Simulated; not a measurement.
# S4Pb2, r2SCAN: a self-consistent calculation at fixed positions

Program: an electronic-structure code (development build), plane waves with its own PAW datasets. The cell is a crystal's, with a point defect. It was generated, and needn't be a real material.

## Input

Lengths are in Å, energies in eV and positions fractional. Keys for the starting density, mixing and convergence are left out.

```yaml
crystal:
  lattice:
    - [5.316967, 3.213322, 0.015135]
    - [-1.737701, 3.153357, -0.085778]
    - [1.871171, 3.070353, 5.828069]
  atoms:
    - { symbol: S, position: [0.988249, 0.00602, 0.004336] }
    - { symbol: Pb, position: [0.466477, 0.472217, 0.062434] }
    - { symbol: S, position: [0.022451, 0.488598, 0.250087] }
    - { symbol: S, position: [0.55343, 0.914713, 0.24817] }
    - { symbol: Pb, position: [0.486311, 0.15126, 0.771381] }
    - { symbol: S, position: [0.964963, 0.609575, 0.749599] }
kpoints:
  mp_grid: { grid: [4, 5, 3], shift: [0.0, 0.0, 0.0] }
magnetization:
  spin_polarized: false
scf:
  occupations: { method: fermi_dirac }
  lower_state_search: "off"
hamiltonian:
  pseudopotentials: { kind: paw }
  xc: r2scan
total_charge: -1
basis:
  ecutwfc: 500
```

## Result

- Free energy: -27450.5486 eV per cell, -4575.0914 eV per atom (its zero depends on the PAW datasets)
- Energy extrapolated to zero smearing: -27450.4969 eV per cell
- Valence electrons: 53
- k-points at the start of the run: 31
- Spin: not polarised

Electrons near each atom are the smooth valence density's integral over a sphere (radii in Å: S 1.32, Pb 1.40). The spheres may overlap, only waves up to 11 Å⁻¹ are summed, and the values aren't ionic charges.

| Atom | Electrons |
|---|---|
| S 1 | 5.36 |
| Pb 2 | 12.67 |
| S 3 | 5.43 |
| S 4 | 5.62 |
| Pb 5 | 12.32 |
| S 6 | 5.26 |

Long-wave Fourier components of the smooth valence density, as its integral over the cell times exp(-iG·r), in electrons:

| h k l | d, Å | Re | Im |
|---|---|---|---|
| 0 0 1 | 5.858 | 16.9 | 2.12 |
| 1 0 1 | 5.500 | -7.21 | -4.62 |
| 1 0 0 | 5.471 | -12.7 | -1.07 |
| 0 1 0 | 3.483 | -3.19 | -5.03 |
| 0 1 1 | 3.392 | 1.70 | 3.42 |
| 1 0 2 | 3.315 | 0.98 | 1.77 |
| 1 0 -1 | 3.296 | -5.59 | 0.84 |
| 1 1 1 | 3.166 | 2.30 | -1.22 |
| 2 0 1 | 3.104 | 6.50 | 5.86 |
| 1 -1 0 | 3.058 | 0.14 | -5.47 |
| 0 0 2 | 2.929 | -6.85 | -3.32 |
| 1 1 0 | 2.832 | -2.51 | 8.72 |
| 1 -1 1 | 2.761 | 18.1 | -3.94 |
| 2 0 2 | 2.750 | -4.24 | -0.52 |

This state isn't known to be the ground state.
